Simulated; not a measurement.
# PdRh2, a composed functional: a self-consistent calculation at fixed positions

Program: an electronic-structure code (development build), plane waves with its own PAW datasets. The cell is a known structure type with other elements put in, at an estimated volume. It was generated, and needn't be a real material.

## Input

Lengths are in Å, energies in eV and positions fractional. Keys for the starting density, mixing and convergence are left out.

```yaml
crystal:
  lattice:
    - [0.0, 2.832816, 2.832816]
    - [2.832816, 0.0, 2.832816]
    - [2.832816, 2.832816, 0.0]
  atoms:
    - { symbol: Pd, position: [0.0, 0.0, 0.0] }
    - { symbol: Rh, position: [0.25, 0.25, 0.25] }
    - { symbol: Rh, position: [0.75, 0.75, 0.75] }
kpoints:
  mp_grid: { grid: [3, 3, 3], shift: [0, 0, 0] }
magnetization:
  spin_polarized: false
scf:
  occupations: { method: fermi_dirac, width: 0.0171 }
hamiltonian:
  pseudopotentials: { kind: paw }
  xc:
    exchange: hjs_pbesol
    correlation: pbesol
    exx: { coeff: 0.295, omega: 0.219 }
basis:
  ecutwfc: 420
```

## Result

The hybrid ran on the mesh above. Its free energy and density were then corrected to a 6×6×6 mesh, by adding the change that a PBEsol run showed between the two meshes.

- Free energy: -19651.0328 eV per cell, -6550.3443 eV per atom (its zero depends on the PAW datasets)
- Valence electrons: 52
- k-points at the start of the run: 4
- Spin: not polarised

Electrons near each atom are the smooth valence density's integral over a sphere (radii in Å: Pd 1.40, Rh 1.40). The spheres may overlap, only waves up to 11 Å⁻¹ are summed, and the values aren't ionic charges.

| Atom | Electrons |
|---|---|
| Pd 1 | 18.06 |
| Rh 2 | 16.46 |
| Rh 3 | 16.46 |

Long-wave Fourier components of the smooth valence density, as its integral over the cell times exp(-iG·r), in electrons:

| h k l | d, Å | Re | Im |
|---|---|---|---|
| 0 0 1 | 3.271 | 12.3 | 0.00 |
| 0 1 0 | 3.271 | 12.3 | 0.00 |
| 1 0 0 | 3.271 | 12.3 | 0.00 |
| 1 1 1 | 3.271 | 12.3 | 0.00 |
| 0 1 1 | 2.833 | -9.19 | 0.00 |
| 1 0 1 | 2.833 | -9.19 | 0.00 |
| 1 1 0 | 2.833 | -9.19 | 0.00 |
| 1 2 1 | 2.003 | 20.7 | 0.00 |
| 2 1 1 | 2.003 | 20.7 | 0.00 |
| 0 1 -1 | 2.003 | 20.7 | 0.00 |
| 1 0 -1 | 2.003 | 20.7 | 0.00 |
| 1 1 2 | 2.003 | 20.7 | 0.00 |
| 1 -1 0 | 2.003 | 20.7 | 0.00 |
| 0 1 2 | 1.708 | 5.52 | 0.00 |

This state isn't known to be the ground state.
